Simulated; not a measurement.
# Se4La2, a composed functional: a self-consistent calculation at fixed positions

Program: an electronic-structure code (development build), plane waves with its own PAW datasets. The cell is a known structure type with other elements put in, at an estimated volume. It was generated, and needn't be a real material.

## Input

Lengths are in Å, energies in eV and positions fractional. Keys for the starting density, mixing and convergence are left out.

```yaml
crystal:
  lattice:
    - [4.145642, 0.0, 0.0]
    - [0.0, 4.145642, 0.0]
    - [0.0, 0.0, 8.458123]
  atoms:
    - { symbol: Se, position: [0.0, 0.0, 0.0] }
    - { symbol: Se, position: [0.5, 0.5, 0.0] }
    - { symbol: Se, position: [0.5, 0.0, 0.63] }
    - { symbol: Se, position: [0.0, 0.5, 0.37] }
    - { symbol: La, position: [0.5, 0.0, 0.27] }
    - { symbol: La, position: [0.0, 0.5, 0.73] }
kpoints:
  mp_grid: { grid: [4, 4, 2], shift: [0.0, 0.0, 0.5] }
magnetization:
  spin_polarized: false
scf:
  occupations: { method: fermi_dirac }
  lower_state_search: "off"
hamiltonian:
  pseudopotentials: { kind: paw }
  xc: { exchange: r2scan, correlation: pbesol }
basis:
  ecutwfc: 500
```

## Result

- Free energy: -34497.9948 eV per cell, -5749.6658 eV per atom (its zero depends on the PAW datasets)
- Energy extrapolated to zero smearing: -34497.9814 eV per cell
- Valence electrons: 86
- k-points at the start of the run: 6
- Spin: not polarised

Electrons near each atom are the smooth valence density's integral over a sphere (radii in Å: Se 1.40, La 1.40). The spheres may overlap, only waves up to 11 Å⁻¹ are summed, and the values aren't ionic charges.

| Atom | Electrons |
|---|---|
| Se 1 | 15.03 |
| Se 2 | 15.03 |
| Se 3 | 15.21 |
| Se 4 | 15.21 |
| La 5 | 8.21 |
| La 6 | 8.21 |

Long-wave Fourier components of the smooth valence density, as its integral over the cell times exp(-iG·r), in electrons:

| h k l | d, Å | Re | Im |
|---|---|---|---|
| 0 0 1 | 8.458 | 7.09 | 0.00 |
| 0 0 2 | 4.229 | 12.2 | 0.00 |
| 0 1 1 | 3.723 | 0.00 | 7.37 |
| 0 1 -1 | 3.723 | 0.00 | -7.37 |
| 1 0 1 | 3.723 | 0.00 | -7.37 |
| 1 0 -1 | 3.723 | 0.00 | 7.37 |
| 0 1 2 | 2.961 | 0.00 | -19.8 |
| 0 1 -2 | 2.961 | 0.00 | 19.8 |
| 1 0 2 | 2.961 | 0.00 | 19.8 |
| 1 0 -2 | 2.961 | 0.00 | -19.8 |
| 1 1 0 | 2.931 | -7.78 | 0.00 |
| 1 -1 0 | 2.931 | -7.78 | 0.00 |
| 0 0 3 | 2.819 | 39.4 | 0.00 |
| 1 1 1 | 2.770 | 35.7 | 0.00 |

This state isn't known to be the ground state.
